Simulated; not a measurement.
# Tm4Pb2Pd4, r2SCAN: a self-consistent calculation at fixed positions

Program: an electronic-structure code (development build), plane waves with its own PAW datasets. The cell matches entry 1532879 of the Crystallography Open Database, at 1.048 times its volume per atom.

## Input

Lengths are in Å, energies in eV and positions fractional. Keys for the starting density, mixing and convergence are left out.

```yaml
crystal:
  lattice:
    - [7.823197, 0.0, 0.0]
    - [0.0, 7.823197, 0.0]
    - [0.0, 0.0, 3.646444]
  atoms:
    - { symbol: Tm, position: [0.1716, 0.6716, 0.5] }
    - { symbol: Tm, position: [0.3284, 0.1716, 0.5] }
    - { symbol: Tm, position: [0.8284, 0.3284, 0.5] }
    - { symbol: Tm, position: [0.6716, 0.8284, 0.5] }
    - { symbol: Pb, position: [0.0, 0.0, 0.0] }
    - { symbol: Pb, position: [0.5, 0.5, 0.0] }
    - { symbol: Pd, position: [0.3706, 0.8706, 0.0] }
    - { symbol: Pd, position: [0.1294, 0.3706, 0.0] }
    - { symbol: Pd, position: [0.6294, 0.1294, 0.0] }
    - { symbol: Pd, position: [0.8706, 0.6294, 0.0] }
kpoints:
  mp_grid: { grid: [3, 3, 5], shift: [0.5, 0.5, 0.0] }
magnetization:
  spin_polarized: false
scf:
  occupations: { method: gaussian, width: 0.0105 }
hamiltonian:
  pseudopotentials: { kind: paw }
  xc: r2scan
basis:
  ecutwfc: 500
```

## Result

- Free energy: -103479.8078 eV per cell, -10347.9808 eV per atom (its zero depends on the PAW datasets)
- Energy extrapolated to zero smearing: -103479.8037 eV per cell
- Valence electrons: 192
- k-points at the start of the run: 23 (the crystal's symmetry wasn't imposed)
- Spin: not polarised

Electrons near each atom are the smooth valence density's integral over a sphere (radii in Å: Tm 1.40, Pb 1.40, Pd 1.40). The spheres may overlap, only waves up to 11 Å⁻¹ are summed, and the values aren't ionic charges.

| Atom | Electrons |
|---|---|
| Tm 1 | 20.93 |
| Tm 2 | 20.93 |
| Tm 3 | 20.93 |
| Tm 4 | 20.93 |
| Pb 5 | 12.05 |
| Pb 6 | 12.05 |
| Pd 7 | 17.38 |
| Pd 8 | 17.38 |
| Pd 9 | 17.38 |
| Pd 10 | 17.38 |

Long-wave Fourier components of the smooth valence density, as its integral over the cell times exp(-iG·r), in electrons:

| h k l | d, Å | Re | Im |
|---|---|---|---|
| 1 1 0 | 5.532 | -25.0 | 0.00 |
| 1 -1 0 | 5.532 | -25.0 | 0.00 |
| 0 2 0 | 3.912 | -23.9 | 0.00 |
| 2 0 0 | 3.912 | -23.9 | 0.00 |
| 0 0 1 | 3.646 | 1.91 | -0.01 |
| 1 2 0 | 3.499 | -12.4 | 0.00 |
| 1 -2 0 | 3.499 | 12.4 | 0.00 |
| 2 1 0 | 3.499 | 12.4 | 0.00 |
| 2 -1 0 | 3.499 | -12.4 | 0.00 |
| 1 1 1 | 3.045 | 7.15 | 0.01 |
| 1 1 -1 | 3.045 | 7.15 | -0.01 |
| 1 -1 1 | 3.045 | 7.15 | 0.01 |
| 1 -1 -1 | 3.045 | 7.15 | -0.01 |
| 2 2 0 | 2.766 | 32.2 | 0.00 |

This state isn't known to be the ground state.
